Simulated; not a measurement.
# B2Co3Hf, PBE: a self-consistent calculation at fixed positions

Program: an electronic-structure code (development build), plane waves with its own PAW datasets. The cell is disordered. It was generated, and needn't be a real material.

## Input

Lengths are in Å, energies in eV and positions fractional. Keys for the starting density, mixing and convergence are left out.

```yaml
crystal:
  lattice:
    - [4.026042, -0.527806, -0.834767]
    - [1.149218, 4.917981, 0.326052]
    - [-0.423036, 1.069777, 3.507792]
  atoms:
    - { symbol: B, position: [0.952411, 0.231103, 0.131339] }
    - { symbol: B, position: [0.005733, 0.228281, 0.676191] }
    - { symbol: Co, position: [0.955084, 0.602357, 0.227462] }
    - { symbol: Co, position: [0.500688, 0.309752, 0.626941] }
    - { symbol: Co, position: [0.595722, 0.023288, 0.287895] }
    - { symbol: Hf, position: [0.301158, 0.785883, 0.777972] }
kpoints:
  mp_grid: { grid: [5, 4, 6], shift: [0.0, 0.5, 0.5] }
magnetization:
  spin_polarized: false
scf:
  occupations: { method: fermi_dirac }
  lower_state_search: "off"
hamiltonian:
  pseudopotentials: { kind: paw }
  xc: pbe
basis:
  ecutwfc: 420
```

## Result

- Free energy: -31410.4870 eV per cell, -5235.0812 eV per atom (its zero depends on the PAW datasets)
- Energy extrapolated to zero smearing: -31410.3922 eV per cell
- Valence electrons: 83
- k-points at the start of the run: 60
- Spin: not polarised

Electrons near each atom are the smooth valence density's integral over a sphere (radii in Å: B 1.15, Co 1.39, Hf 1.40). The spheres may overlap, only waves up to 11 Å⁻¹ are summed, and the values aren't ionic charges.

| Atom | Electrons |
|---|---|
| B 1 | 3.09 |
| B 2 | 3.15 |
| Co 3 | 17.26 |
| Co 4 | 17.32 |
| Co 5 | 17.18 |
| Hf 6 | 24.32 |

Long-wave Fourier components of the smooth valence density, as its integral over the cell times exp(-iG·r), in electrons:

| h k l | d, Å | Re | Im |
|---|---|---|---|
| 0 1 0 | 4.689 | 2.74 | 9.69 |
| 1 0 0 | 3.808 | -14.7 | -6.47 |
| 1 1 0 | 3.326 | -0.60 | 13.3 |
| 0 1 1 | 3.283 | -3.04 | 11.3 |
| 0 0 1 | 3.228 | -6.85 | 1.91 |
| 1 0 -1 | 3.133 | -15.1 | 12.5 |
| 1 -1 -1 | 2.854 | -6.75 | 0.77 |
| 1 -1 0 | 2.687 | -29.7 | -11.5 |
| 1 1 -1 | 2.411 | -11.6 | -43.1 |
| 0 2 1 | 2.353 | -23.7 | -36.5 |
| 0 2 0 | 2.344 | -8.93 | -0.36 |
| 0 1 -1 | 2.293 | 1.00 | 11.8 |
| 1 1 1 | 2.232 | 10.7 | 21.9 |
| 1 2 0 | 2.220 | 15.0 | 1.42 |

This state isn't known to be the ground state.
